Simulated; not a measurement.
# Ni2O2, r2SCAN: a self-consistent calculation at fixed positions

Program: an electronic-structure code (development build), plane waves with its own PAW datasets. The cell is a known structure type with other elements put in, at an estimated volume. It was generated, and needn't be a real material.

## Input

Lengths are in Å, energies in eV and positions fractional. Keys for the starting density, mixing and convergence are left out.

```yaml
crystal:
  lattice:
    - [4.24075806, 2.12037903, 2.12037903]
    - [2.12037903, 4.24075806, 2.12037903]
    - [2.12037903, 2.12037903, 4.24075806]
  atoms:
    - { symbol: Ni, position: [0.0, 0.0, 0.0], spin: 2.0 }
    - { symbol: Ni, position: [0.5, 0.5, 0.5], spin: -2.0 }
    - { symbol: O, position: [0.25, 0.25, 0.25] }
    - { symbol: O, position: [0.75, 0.75, 0.75] }
kpoints:
  mp_grid: { grid: [7, 7, 7], shift: [0.5, 0.5, 0.5] }
magnetization:
  spin_polarized: true
scf:
  occupations: { method: fermi_dirac, width: 0.0447 }
hamiltonian:
  pseudopotentials: { kind: paw }
  xc: r2scan
basis:
  ecutwfc: 500
```

## Result

- Free energy: -12827.1433 eV per cell, -3206.7858 eV per atom (its zero depends on the PAW datasets)
- Energy extrapolated to zero smearing: -12827.1433 eV per cell
- Valence electrons: 48
- k-points at the start of the run: 44
- Spin: collinear
- Total spin moment of the cell: about 0.0 μB

Electrons near each atom are the smooth valence density's integral over a sphere (radii in Å: Ni 1.38, O 0.95). The spheres may overlap, only waves up to 11 Å⁻¹ are summed, and the values aren't ionic charges. The spin moments are the program's own, from other spheres that don't overlap.

| Atom | Electrons | Spin moment, μB |
|---|---|---|
| Ni 1 | 17.42 | 1.59 |
| Ni 2 | 17.42 | -1.59 |
| O 3 | 5.70 | 0.00 |
| O 4 | 5.70 | 0.00 |

Long-wave Fourier components of the smooth valence density, as its integral over the cell times exp(-iG·r), in electrons:

| h k l | d, Å | Re | Im |
|---|---|---|---|
| 0 1 1 | 2.448 | 16.6 | 0.00 |
| 1 0 1 | 2.448 | 16.6 | 0.00 |
| 1 1 0 | 2.448 | 16.6 | 0.00 |
| 2 2 2 | 2.448 | 16.6 | 0.00 |
| 1 2 1 | 2.120 | 28.5 | 0.00 |
| 2 1 1 | 2.120 | 28.5 | 0.00 |
| 1 1 2 | 2.120 | 28.5 | 0.00 |
| 3 3 2 | 1.499 | 19.4 | 0.00 |
| 1 0 -1 | 1.499 | 19.4 | 0.00 |
| 1 -1 0 | 1.499 | 19.4 | 0.00 |
| 2 3 3 | 1.499 | 19.4 | 0.00 |
| 3 2 3 | 1.499 | 19.4 | 0.00 |
| 0 1 -1 | 1.499 | 19.4 | 0.00 |
| 0 2 0 | 1.279 | 10.3 | 0.00 |

This state isn't known to be the ground state.
